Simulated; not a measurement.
# Br2K2H2HfF6Rb2, a composed functional: a self-consistent calculation at fixed positions

Program: an electronic-structure code (development build), plane waves with its own PAW datasets. The cell is a stack of two films. It was generated, and needn't be a real material.

## Input

Lengths are in Å, energies in eV and positions fractional. Keys for the starting density, mixing and convergence are left out.

```yaml
crystal:
  lattice:
    - [4.536679, -0.002057, 0.059562]
    - [0.002975, -6.596537, -0.038392]
    - [0.129299, 0.057607, 9.927249]
  atoms:
    - { symbol: Br, position: [0.606776, 0.647463, 0.3427] }
    - { symbol: Br, position: [0.105773, 0.330794, 0.111788] }
    - { symbol: K, position: [0.62491, 0.178287, 0.342829] }
    - { symbol: K, position: [0.100167, 0.789957, 0.122334] }
    - { symbol: H, position: [0.08814, 0.984271, 0.356159] }
    - { symbol: H, position: [0.596442, 0.99559, 0.125872] }
    - { symbol: Hf, position: [0.661368, 0.842428, 0.958257] }
    - { symbol: F, position: [0.892465, 0.077443, 0.546224] }
    - { symbol: F, position: [0.862982, 0.579772, 0.559384] }
    - { symbol: F, position: [0.874314, 0.82545, 0.782945] }
    - { symbol: F, position: [0.471413, 0.086052, 0.884] }
    - { symbol: F, position: [0.471962, 0.333568, 0.640223] }
    - { symbol: F, position: [0.453599, 0.578365, 0.882365] }
    - { symbol: Rb, position: [0.359364, 0.825635, 0.634868] }
    - { symbol: Rb, position: [0.990935, 0.349652, 0.795118] }
kpoints:
  mp_grid: { grid: [4, 3, 2], shift: [0.5, 0.0, 0.5] }
magnetization:
  spin_polarized: false
scf:
  occupations: { method: gaussian, width: 0.1074 }
  lower_state_search: "off"
hamiltonian:
  pseudopotentials: { kind: paw }
  xc:
    exchange: { pbe: { weight: 1.0, kappa: 0.822, mu: 0.1822 } }
    correlation: pbesol
basis:
  ecutwfc: 420
```

## Result

- Free energy: -35666.8038 eV per cell, -2377.7869 eV per atom (its zero depends on the PAW datasets)
- Energy extrapolated to zero smearing: -35666.7736 eV per cell
- Valence electrons: 120
- k-points at the start of the run: 12
- Spin: not polarised

Electrons near each atom are the smooth valence density's integral over a sphere (radii in Å: Br 1.40, K 1.40, H 0.66, Hf 1.40, F 0.96, Rb 1.40). The spheres may overlap, only waves up to 11 Å⁻¹ are summed, and the values aren't ionic charges.

| Atom | Electrons |
|---|---|
| Br 1 | 5.91 |
| Br 2 | 6.06 |
| K 3 | 7.87 |
| K 4 | 7.96 |
| H 5 | 0.45 |
| H 6 | 0.67 |
| Hf 7 | 24.15 |
| F 8 | 6.55 |
| F 9 | 6.54 |
| F 10 | 6.70 |
| F 11 | 6.67 |
| F 12 | 6.56 |
| F 13 | 6.65 |
| Rb 14 | 7.48 |
| Rb 15 | 7.49 |

Long-wave Fourier components of the smooth valence density, as its integral over the cell times exp(-iG·r), in electrons:

| h k l | d, Å | Re | Im |
|---|---|---|---|
| 0 0 1 | 9.924 | 17.4 | 22.4 |
| 0 1 0 | 6.596 | 11.9 | 19.8 |
| 0 1 -1 | 5.523 | 15.9 | 18.9 |
| 0 1 1 | 5.464 | 5.11 | 20.0 |
| 0 0 2 | 4.962 | 12.9 | 7.50 |
| 1 0 0 | 4.535 | -13.3 | 23.7 |
| 1 0 1 | 4.167 | -13.3 | -1.94 |
| 1 0 -1 | 4.085 | -5.26 | 7.74 |
| 0 1 -2 | 3.988 | 13.7 | 7.27 |
| 0 1 2 | 3.943 | 6.51 | 19.9 |
| 1 1 0 | 3.739 | -16.9 | 6.64 |
| 1 -1 0 | 3.735 | 6.63 | 14.1 |
| 1 -1 1 | 3.529 | 1.14 | 26.7 |
| 1 1 1 | 3.517 | -23.0 | -6.22 |

This state isn't known to be the ground state.
